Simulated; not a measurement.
# Tl4Tm4, PBE: a self-consistent calculation at fixed positions

Program: an electronic-structure code (development build), plane waves with its own PAW datasets. The cell is a crystal's, with a point defect. It was generated, and needn't be a real material.

## Input

Lengths are in Å, energies in eV and positions fractional. Keys for the starting density, mixing and convergence are left out.

```yaml
crystal:
  lattice:
    - [3.761648, 0.009468, -3.628211]
    - [-0.011681, 7.449657, -0.030617]
    - [3.801219, -0.021149, 3.667782]
  atoms:
    - { symbol: Tl, position: [0.024063, 0.977878, 0.961764] }
    - { symbol: Tm, position: [0.014842, 0.501044, 0.991122] }
    - { symbol: Tl, position: [0.500735, 0.980161, 0.49622] }
    - { symbol: Tl, position: [0.509544, 0.496562, 0.518657] }
    - { symbol: Tm, position: [0.001904, 0.255981, 0.491366] }
    - { symbol: Tm, position: [0.003603, 0.766298, 0.474663] }
    - { symbol: Tl, position: [0.542277, 0.258726, 0.028805] }
    - { symbol: Tm, position: [0.474306, 0.748506, 0.997012] }
kpoints:
  mp_grid: { grid: [4, 3, 4], shift: [0.0, 0.5, 0.0] }
magnetization:
  spin_polarized: false
scf:
  occupations: { method: fermi_dirac }
  lower_state_search: "off"
hamiltonian:
  pseudopotentials: { kind: paw }
  xc: pbe
basis:
  ecutwfc: 420
```

## Result

- Free energy: -97423.3542 eV per cell, -12177.9193 eV per atom (its zero depends on the PAW datasets)
- Energy extrapolated to zero smearing: -97422.6777 eV per cell
- Valence electrons: 144
- k-points at the start of the run: 26
- Spin: not polarised

Electrons near each atom are the smooth valence density's integral over a sphere (radii in Å: Tl 1.40, Tm 1.40). The spheres may overlap, only waves up to 11 Å⁻¹ are summed, and the values aren't ionic charges.

| Atom | Electrons |
|---|---|
| Tl 1 | 11.43 |
| Tm 2 | 21.00 |
| Tl 3 | 11.42 |
| Tl 4 | 11.44 |
| Tm 5 | 20.91 |
| Tm 6 | 20.98 |
| Tl 7 | 11.36 |
| Tm 8 | 20.98 |

Long-wave Fourier components of the smooth valence density, as its integral over the cell times exp(-iG·r), in electrons:

| h k l | d, Å | Re | Im |
|---|---|---|---|
| 0 1 0 | 7.449 | -9.35 | 12.6 |
| 0 0 1 | 5.279 | -0.21 | -1.16 |
| 1 0 0 | 5.223 | 19.4 | -3.92 |
| 0 1 -1 | 4.324 | -11.0 | 10.4 |
| 0 1 1 | 4.291 | -11.7 | 9.79 |
| 1 1 0 | 4.284 | -1.52 | -9.30 |
| 1 -1 0 | 4.269 | -13.3 | 8.65 |
| 1 0 1 | 3.781 | -17.1 | -3.92 |
| 0 2 0 | 3.725 | -18.3 | 10.0 |
| 1 0 -1 | 3.648 | -18.5 | -3.02 |
| 1 -1 1 | 3.376 | -17.4 | 9.77 |
| 1 1 1 | 3.368 | -1.77 | -4.81 |
| 1 1 -1 | 3.287 | -8.36 | -7.48 |
| 1 -1 -1 | 3.265 | -11.5 | 5.84 |

This state isn't known to be the ground state.
